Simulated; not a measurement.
# B2Os3Er, PBE: a self-consistent calculation at fixed positions

Program: an electronic-structure code (development build), plane waves with its own PAW datasets. The cell is a known structure type with other elements put in, at an estimated volume. It was generated, and needn't be a real material.

## Input

Lengths are in Å, energies in eV and positions fractional. Keys for the starting density, mixing and convergence are left out.

```yaml
crystal:
  lattice:
    - [5.463038, 0.0, 0.0]
    - [2.731519, -4.73635, 0.0]
    - [0.065589, 0.0, -3.131294]
  atoms:
    - { symbol: B, position: [0.333, 0.334, 0.0] }
    - { symbol: B, position: [0.667, 0.666, 0.0] }
    - { symbol: Os, position: [0.5, 0.5, 0.5] }
    - { symbol: Os, position: [0.0, 0.5, 0.5] }
    - { symbol: Os, position: [0.5, 0.0, 0.5] }
    - { symbol: Er, position: [0.0, 0.0, 0.0] }
kpoints:
  mp_grid: { grid: [4, 4, 6], shift: [0.0, 0.0, 0.0] }
magnetization:
  spin_polarized: false
scf:
  occupations: { method: fermi_dirac }
  lower_state_search: "off"
hamiltonian:
  pseudopotentials: { kind: paw }
  xc: pbe
basis:
  ecutwfc: 420
```

## Result

- Free energy: -46552.9823 eV per cell, -7758.8304 eV per atom (its zero depends on the PAW datasets)
- Energy extrapolated to zero smearing: -46552.6897 eV per cell
- Valence electrons: 76
- k-points at the start of the run: 34
- Spin: not polarised

Electrons near each atom are the smooth valence density's integral over a sphere (radii in Å: B 1.15, Os 1.40, Er 1.40). The spheres may overlap, only waves up to 11 Å⁻¹ are summed, and the values aren't ionic charges.

| Atom | Electrons |
|---|---|
| B 1 | 3.24 |
| B 2 | 3.24 |
| Os 3 | 15.16 |
| Os 4 | 15.16 |
| Os 5 | 15.15 |
| Er 6 | 20.09 |

Long-wave Fourier components of the smooth valence density, as its integral over the cell times exp(-iG·r), in electrons:

| h k l | d, Å | Re | Im |
|---|---|---|---|
| 0 1 0 | 4.736 | 3.43 | 0.00 |
| 1 0 0 | 4.732 | 3.45 | 0.00 |
| 1 1 0 | 4.732 | 3.45 | 0.00 |
| 0 0 1 | 3.131 | -10.5 | 0.00 |
| 1 2 0 | 2.734 | 7.58 | 0.00 |
| 1 -1 0 | 2.734 | 7.58 | 0.00 |
| 2 1 0 | 2.731 | 7.57 | 0.00 |
| 1 0 1 | 2.633 | 19.9 | 0.00 |
| 1 1 1 | 2.633 | 19.9 | 0.00 |
| 0 1 1 | 2.612 | 19.8 | 0.00 |
| 0 1 -1 | 2.612 | 19.8 | 0.00 |
| 1 0 -1 | 2.590 | 19.6 | 0.00 |
| 1 1 -1 | 2.590 | 19.6 | 0.00 |
| 0 2 0 | 2.368 | 31.4 | 0.00 |

This state isn't known to be the ground state.
